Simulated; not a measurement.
# Ru2O4, r2SCANh: a self-consistent calculation at fixed positions

Program: an electronic-structure code (development build), plane waves with its own PAW datasets. The cell is strained, with displaced atoms. It was generated, and needn't be a real material.

## Input

Lengths are in Å, energies in eV and positions fractional. Keys for the starting density, mixing and convergence are left out.

```yaml
crystal:
  lattice:
    - [4.551556, -0.000924, 0.002844]
    - [-0.000924, 4.549504, 0.001381]
    - [0.001967, 0.000955, 3.145411]
  atoms:
    - { symbol: Ru, position: [0.009523, 0.024239, 0.992406], spin: 2.0 }
    - { symbol: Ru, position: [0.506945, 0.502229, 0.51998], spin: 2.0 }
    - { symbol: O, position: [0.320011, 0.307983, 0.003625] }
    - { symbol: O, position: [0.176973, 0.785099, 0.532041] }
    - { symbol: O, position: [0.730586, 0.693932, 0.989501] }
    - { symbol: O, position: [0.83269, 0.189929, 0.464152] }
kpoints:
  mp_grid: { grid: [4, 4, 6], shift: [0, 0, 0] }
magnetization:
  spin_polarized: true
scf:
  occupations: { method: cold, width: 0.069 }
hamiltonian:
  pseudopotentials: { kind: paw }
  xc: r2scanh
basis:
  ecutwfc: 500
```

## Result

- Free energy: -14049.6248 eV per cell, -2341.6041 eV per atom (its zero depends on the PAW datasets)
- Energy extrapolated to zero smearing: -14049.6248 eV per cell
- Valence electrons: 56
- k-points at the start of the run: 52
- Spin: collinear
- Total spin moment of the cell: about 0.0 μB

Electrons near each atom are the smooth valence density's integral over a sphere (radii in Å: Ru 1.40, O 0.95). The spheres may overlap, only waves up to 11 Å⁻¹ are summed, and the values aren't ionic charges. The spin moments are the program's own, from other spheres that don't overlap.

| Atom | Electrons | Spin moment, μB |
|---|---|---|
| Ru 1 | 15.82 | -0.97 |
| Ru 2 | 15.38 | 1.06 |
| O 3 | 5.80 | 0.00 |
| O 4 | 5.74 | 0.05 |
| O 5 | 5.73 | 0.01 |
| O 6 | 5.82 | -0.08 |

Long-wave Fourier components of the smooth valence density, as the integral over the cell of the density times exp(-iG·r), in electrons:

| h k l | d, Å | Re | Im |
|---|---|---|---|
| 1 0 0 | 4.552 | 2.06 | 0.12 |
| 0 1 0 | 4.550 | -0.76 | -1.38 |
| 1 -1 0 | 3.218 | 22.5 | -0.08 |
| 1 1 0 | 3.217 | 21.4 | -1.03 |
| 0 0 1 | 3.145 | 0.27 | 1.79 |
| 1 0 1 | 2.589 | 11.5 | -1.09 |
| 0 1 1 | 2.588 | 9.17 | -2.39 |
| 0 1 -1 | 2.587 | 13.0 | -0.70 |
| 1 0 -1 | 2.586 | 9.24 | 0.35 |
| 2 0 0 | 2.276 | 4.38 | 0.67 |
| 0 2 0 | 2.275 | 2.65 | -3.15 |
| 1 1 1 | 2.251 | -12.2 | 0.44 |
| 1 -1 1 | 2.250 | 12.7 | 0.56 |
| 1 -1 -1 | 2.249 | 10.4 | -2.04 |

This state isn't known to be the ground state.
